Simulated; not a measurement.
# SI2, CAM-B3LYP: a self-consistent calculation at fixed positions

Program: an electronic-structure code (development build), plane waves with its own PAW datasets. The system is an isolated atom, molecule or cluster in a periodic box.

## Input

Lengths are in Å, energies in eV and positions fractional. Keys for the starting density, mixing and convergence are left out.

```yaml
crystal:
  lattice:
    - [13.313908, 0.0, 0.0]
    - [0.0, 13.313908, 0.0]
    - [0.0, 0.0, 13.313908]
  atoms:
    - { symbol: S, position: [0.5, 0.5, 0.5] }
    - { symbol: I, position: [0.5, 0.5, 0.673891161] }
    - { symbol: I, position: [0.5, 0.5, 0.326108839] }
kpoints:
  mp_grid: { grid: [1, 1, 1], shift: [0, 0, 0] }
magnetization:
  spin_polarized: false
scf:
  occupations: { method: fermi_dirac }
hamiltonian:
  pseudopotentials: { kind: paw }
  xc: cam_b3lyp
basis:
  ecutwfc: 420
```

## Result

- Free energy: -15975.3883 eV per cell, -5325.1294 eV per atom (its zero depends on the PAW datasets)
- Valence electrons: 40
- Spin: not polarised

Electrons near each atom are the smooth valence density's integral over a sphere (radii in Å: S 1.32, I 1.40). The spheres may overlap, only waves up to 11 Å⁻¹ are summed, and the values aren't ionic charges.

| Atom | Electrons |
|---|---|
| S 1 | 5.27 |
| I 2 | 15.12 |
| I 3 | 15.12 |

Long-wave Fourier components of the smooth valence density, as its integral over the cell times exp(-iG·r), in electrons:

| h k l | d, Å | Re | Im |
|---|---|---|---|
| 0 0 1 | 13.314 | -20.9 | 0.00 |
| 0 1 0 | 13.314 | -38.7 | 0.00 |
| 1 0 0 | 13.314 | -38.7 | 0.00 |
| 0 1 1 | 9.414 | 20.1 | 0.00 |
| 0 1 -1 | 9.414 | 20.1 | 0.00 |
| 1 0 1 | 9.414 | 20.1 | 0.00 |
| 1 0 -1 | 9.414 | 20.1 | 0.00 |
| 1 1 0 | 9.414 | 37.4 | 0.00 |
| 1 -1 0 | 9.414 | 37.4 | 0.00 |
| 1 1 1 | 7.687 | -19.5 | 0.00 |
| 1 1 -1 | 7.687 | -19.5 | 0.00 |
| 1 -1 1 | 7.687 | -19.5 | 0.00 |
| 1 -1 -1 | 7.687 | -19.5 | 0.00 |
| 0 0 2 | 6.657 | -12.3 | 0.00 |

This state isn't known to be the ground state.
